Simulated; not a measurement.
# Tl2Ce2La2, PBE: a self-consistent calculation at fixed positions

Program: an electronic-structure code (development build), plane waves with its own PAW datasets. The cell is a known structure type with other elements put in, then strained and with its atoms displaced. It was generated, and needn't be a real material.

## Input

Lengths are in Å, energies in eV and positions fractional. Keys for the starting density, mixing and convergence are left out.

```yaml
crystal:
  lattice:
    - [2.473143, 4.168954, -0.035116]
    - [-2.393956, 4.123236, -0.03385]
    - [-0.002193, -0.068975, 8.538523]
  atoms:
    - { symbol: Tl, position: [0.313903, 0.362497, 0.459613] }
    - { symbol: Tl, position: [0.653017, 0.685213, 0.979463] }
    - { symbol: Ce, position: [0.317796, 0.347167, 0.016897] }
    - { symbol: Ce, position: [0.632302, 0.681693, 0.501099] }
    - { symbol: La, position: [0.997257, 0.01412, 0.249456] }
    - { symbol: La, position: [0.964179, 0.009654, 0.769998] }
kpoints:
  mp_grid: { grid: [4, 4, 2], shift: [0.5, 0.5, 0.0] }
magnetization:
  spin_polarized: false
scf:
  occupations: { method: fermi_dirac }
  lower_state_search: "off"
hamiltonian:
  pseudopotentials: { kind: paw }
  xc: pbe
basis:
  ecutwfc: 420
```

## Result

- Free energy: -48537.9574 eV per cell, -8089.6596 eV per atom (its zero depends on the PAW datasets)
- Energy extrapolated to zero smearing: -48537.6947 eV per cell
- Valence electrons: 72
- k-points at the start of the run: 16
- Spin: not polarised

Electrons near each atom are the smooth valence density's integral over a sphere (radii in Å: Tl 1.40, Ce 1.40, La 1.40). The spheres may overlap, only waves up to 11 Å⁻¹ are summed, and the values aren't ionic charges.

| Atom | Electrons |
|---|---|
| Tl 1 | 11.69 |
| Tl 2 | 11.69 |
| Ce 3 | 9.62 |
| Ce 4 | 9.59 |
| La 5 | 8.33 |
| La 6 | 8.28 |

Long-wave Fourier components of the smooth valence density, as its integral over the cell times exp(-iG·r), in electrons:

| h k l | d, Å | Re | Im |
|---|---|---|---|
| 0 0 1 | 8.538 | 1.46 | -2.60 |
| 0 0 2 | 4.269 | 19.1 | 6.91 |
| 1 0 0 | 4.232 | -4.20 | -0.67 |
| 0 1 0 | 4.162 | -4.13 | 1.13 |
| 1 1 0 | 4.145 | -2.88 | 0.58 |
| 1 0 -1 | 3.805 | 5.46 | 4.12 |
| 1 0 1 | 3.779 | -3.92 | 4.65 |
| 0 1 -1 | 3.753 | 5.12 | 1.92 |
| 1 1 -1 | 3.753 | -2.93 | -3.88 |
| 0 1 1 | 3.730 | -1.58 | 4.47 |
| 1 1 1 | 3.705 | 1.32 | -2.78 |
| 1 0 -2 | 3.018 | -19.5 | -0.77 |
| 1 1 -2 | 2.998 | -17.1 | -0.04 |
| 1 0 2 | 2.993 | -18.1 | -2.61 |

This state isn't known to be the ground state.
